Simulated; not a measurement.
# LaCsNb2O7, r2SCAN: a self-consistent calculation at fixed positions

Program: an electronic-structure code (development build), plane waves with its own PAW datasets. The cell is strained, with displaced atoms. It was generated, and needn't be a real material.

## Input

Lengths are in Å, energies in eV and positions fractional. Keys for the starting density, mixing and convergence are left out.

```yaml
crystal:
  lattice:
    - [3.847502, 0.014929, -0.013584]
    - [0.014929, 3.897555, -0.044401]
    - [-0.038791, -0.126794, 11.847726]
  atoms:
    - { symbol: La, position: [0.982708, 0.999494, 0.008405] }
    - { symbol: Cs, position: [0.998542, 0.982032, 0.511565] }
    - { symbol: Nb, position: [0.482233, 0.504313, 0.203193] }
    - { symbol: Nb, position: [0.498331, 0.499199, 0.796725] }
    - { symbol: O, position: [0.045373, 0.476391, 0.158119] }
    - { symbol: O, position: [0.511411, 0.988451, 0.167349] }
    - { symbol: O, position: [0.02473, 0.506519, 0.82614] }
    - { symbol: O, position: [0.496967, 0.998991, 0.838636] }
    - { symbol: O, position: [0.502387, 0.502919, 0.353899] }
    - { symbol: O, position: [0.496183, 0.459196, 0.647192] }
    - { symbol: O, position: [0.475693, 0.503792, 0.997257] }
kpoints:
  mp_grid: { grid: [5, 5, 2], shift: [0.5, 0.0, 0.5] }
magnetization:
  spin_polarized: false
scf:
  occupations: { method: fermi_dirac }
  lower_state_search: "off"
hamiltonian:
  pseudopotentials: { kind: paw }
  xc: r2scan
basis:
  ecutwfc: 500
```

## Result

- Free energy: -25072.8816 eV per cell, -2279.3529 eV per atom (its zero depends on the PAW datasets)
- Energy extrapolated to zero smearing: -25072.8816 eV per cell
- Valence electrons: 88
- k-points at the start of the run: 25
- Spin: not polarised

Electrons near each atom are the smooth valence density's integral over a sphere (radii in Å: La 1.40, Cs 1.40, Nb 1.40, O 0.95). The spheres may overlap, only waves up to 11 Å⁻¹ are summed, and the values aren't ionic charges.

| Atom | Electrons |
|---|---|
| La 1 | 8.04 |
| Cs 2 | 6.69 |
| Nb 3 | 12.46 |
| Nb 4 | 12.29 |
| O 5 | 5.90 |
| O 6 | 5.82 |
| O 7 | 5.85 |
| O 8 | 5.79 |
| O 9 | 5.72 |
| O 10 | 5.75 |
| O 11 | 5.68 |

Long-wave Fourier components of the smooth valence density, as the integral over the cell of the density times exp(-iG·r), in electrons:

| h k l | d, Å | Re | Im |
|---|---|---|---|
| 0 0 1 | 11.845 | 19.7 | 0.42 |
| 0 0 2 | 5.923 | -11.2 | -1.88 |
| 0 0 3 | 3.948 | -17.3 | -0.73 |
| 0 1 0 | 3.897 | -21.8 | -0.53 |
| 1 0 0 | 3.847 | -22.2 | -3.20 |
| 0 1 -1 | 3.726 | -3.21 | 0.68 |
| 0 1 1 | 3.678 | -1.58 | -0.01 |
| 1 0 -1 | 3.666 | -1.99 | -1.89 |
| 1 0 1 | 3.652 | -3.32 | -1.15 |
| 0 1 -2 | 3.289 | 19.5 | 1.40 |
| 1 0 -2 | 3.236 | 18.2 | 3.02 |
| 0 1 2 | 3.223 | 15.8 | 0.03 |
| 1 0 2 | 3.217 | 16.5 | -0.27 |
| 0 0 4 | 2.961 | -1.06 | -1.80 |

This state isn't known to be the ground state.
